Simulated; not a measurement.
# P3Hg, Hartree-Fock: a self-consistent calculation at fixed positions

Program: an electronic-structure code (development build), plane waves with its own PAW datasets. The cell is a known structure type with other elements put in, at an estimated volume. It was generated, and needn't be a real material.

## Input

Lengths are in Å, energies in eV and positions fractional. Keys for the starting density, mixing and convergence are left out.

```yaml
crystal:
  lattice:
    - [0.0, 3.577861, 3.577861]
    - [3.577861, 0.0, 3.577861]
    - [3.577861, 3.577861, 0.0]
  atoms:
    - { symbol: P, position: [0.25, 0.25, 0.25] }
    - { symbol: P, position: [0.75, 0.75, 0.75] }
    - { symbol: Hg, position: [0.0, 0.0, 0.0] }
    - { symbol: P, position: [0.5, 0.5, 0.5] }
kpoints:
  mp_grid: { grid: [3, 3, 3], shift: [0, 0, 0] }
magnetization:
  spin_polarized: false
scf:
  occupations: { method: fermi_dirac, width: 0.0673 }
hamiltonian:
  pseudopotentials: { kind: paw }
  xc: hf
basis:
  ecutwfc: 420
```

## Result

The hybrid ran on the mesh above. Its free energy and density were then corrected to a 4×4×4 mesh, by adding the change that a PBE run showed between the two meshes.

- Free energy: -15899.0063 eV per cell, -3974.7516 eV per atom (its zero depends on the PAW datasets)
- Valence electrons: 35
- k-points at the start of the run: 4
- Spin: not polarised

Electrons near each atom are the smooth valence density's integral over a sphere (radii in Å: P 1.39, Hg 1.40). The spheres may overlap, only waves up to 11 Å⁻¹ are summed, and the values aren't ionic charges.

| Atom | Electrons |
|---|---|
| P 1 | 3.79 |
| P 2 | 3.79 |
| Hg 3 | 18.46 |
| P 4 | 3.78 |

Long-wave Fourier components of the smooth valence density, as its integral over the cell times exp(-iG·r), in electrons:

| h k l | d, Å | Re | Im |
|---|---|---|---|
| 0 0 1 | 4.131 | 12.6 | 0.00 |
| 0 1 0 | 4.131 | 12.6 | 0.00 |
| 1 0 0 | 4.131 | 12.6 | 0.00 |
| 1 1 1 | 4.131 | 12.6 | 0.00 |
| 0 1 1 | 3.578 | 12.0 | 0.00 |
| 1 0 1 | 3.578 | 12.0 | 0.00 |
| 1 1 0 | 3.578 | 12.0 | 0.00 |
| 0 1 -1 | 2.530 | 13.5 | 0.00 |
| 1 0 -1 | 2.530 | 13.5 | 0.00 |
| 1 1 2 | 2.530 | 13.5 | 0.00 |
| 1 2 1 | 2.530 | 13.5 | 0.00 |
| 1 -1 0 | 2.530 | 13.5 | 0.00 |
| 2 1 1 | 2.530 | 13.5 | 0.00 |
| 0 1 2 | 2.158 | 8.39 | 0.00 |

This state isn't known to be the ground state.
